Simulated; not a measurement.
# Sr2WMgO6, r2SCAN0: a self-consistent calculation at fixed positions

Program: an electronic-structure code (development build), plane waves with its own PAW datasets. The cell is a known structure type with other elements put in, at an estimated volume. It was generated, and needn't be a real material.

## Input

Lengths are in Å, energies in eV and positions fractional. Keys for the starting density, mixing and convergence are left out.

```yaml
crystal:
  lattice:
    - [-0.001468, 5.602767, 0.0]
    - [5.60143, 0.0, 0.0]
    - [2.800675, 2.79985, -3.985059]
  atoms:
    - { symbol: Sr, position: [0.25154, 0.7515, 0.4998] }
    - { symbol: Sr, position: [0.74846, 0.2485, 0.5002] }
    - { symbol: W, position: [0.0, 0.0, 0.0] }
    - { symbol: Mg, position: [0.5, 0.5, 0.0] }
    - { symbol: O, position: [0.23148, 0.2408, 0.50606] }
    - { symbol: O, position: [0.76852, 0.7592, 0.49394] }
    - { symbol: O, position: [0.2188, 0.25862, 0.01536] }
    - { symbol: O, position: [0.7812, 0.74138, 0.98464] }
    - { symbol: O, position: [0.26686, 0.77728, 0.0164] }
    - { symbol: O, position: [0.73314, 0.22272, 0.9836] }
kpoints:
  mp_grid: { grid: [2, 2, 3], shift: [0, 0, 0] }
magnetization:
  spin_polarized: false
scf:
  occupations: { method: fermi_dirac }
hamiltonian:
  pseudopotentials: { kind: paw }
  xc: r2scan0
basis:
  ecutwfc: 500
```

## Result

The hybrid ran on the mesh above. Its free energy and density were then corrected to a 4×4×5 mesh, by adding the change that an r2SCAN run showed between the two meshes.

- Free energy: -22851.7989 eV per cell, -2285.1799 eV per atom (its zero depends on the PAW datasets)
- Valence electrons: 80
- k-points at the start of the run: 8
- Spin: not polarised

Electrons near each atom are the smooth valence density's integral over a sphere (radii in Å: Sr 1.40, W 1.40, Mg 1.40, O 0.95). The spheres may overlap, only waves up to 11 Å⁻¹ are summed, and the values aren't ionic charges.

| Atom | Electrons |
|---|---|
| Sr 1 | 8.01 |
| Sr 2 | 8.01 |
| W 3 | 13.06 |
| Mg 4 | 9.97 |
| O 5 | 5.79 |
| O 6 | 5.79 |
| O 7 | 5.80 |
| O 8 | 5.80 |
| O 9 | 5.80 |
| O 10 | 5.80 |

Long-wave Fourier components of the smooth valence density, as the integral over the cell of the density times exp(-iG·r), in electrons:

| h k l | d, Å | Re | Im |
|---|---|---|---|
| 1 0 0 | 4.584 | 3.75 | 0.00 |
| 0 1 1 | 4.583 | 2.63 | 0.00 |
| 1 0 1 | 4.583 | -0.31 | 0.00 |
| 0 1 0 | 4.582 | 3.67 | 0.00 |
| 0 0 1 | 3.985 | 15.1 | 0.00 |
| 1 -1 0 | 3.962 | 14.9 | 0.00 |
| 1 1 1 | 3.961 | 14.4 | 0.00 |
| 1 -1 -1 | 2.810 | 12.8 | 0.00 |
| 1 1 0 | 2.809 | 13.1 | 0.00 |
| 1 -1 1 | 2.809 | 13.1 | 0.00 |
| 1 1 2 | 2.809 | 12.2 | 0.00 |
| 2 0 1 | 2.801 | 13.8 | 0.00 |
| 0 2 1 | 2.801 | 14.2 | 0.00 |
| 1 0 -1 | 2.401 | -0.07 | 0.00 |

This state isn't known to be the ground state.
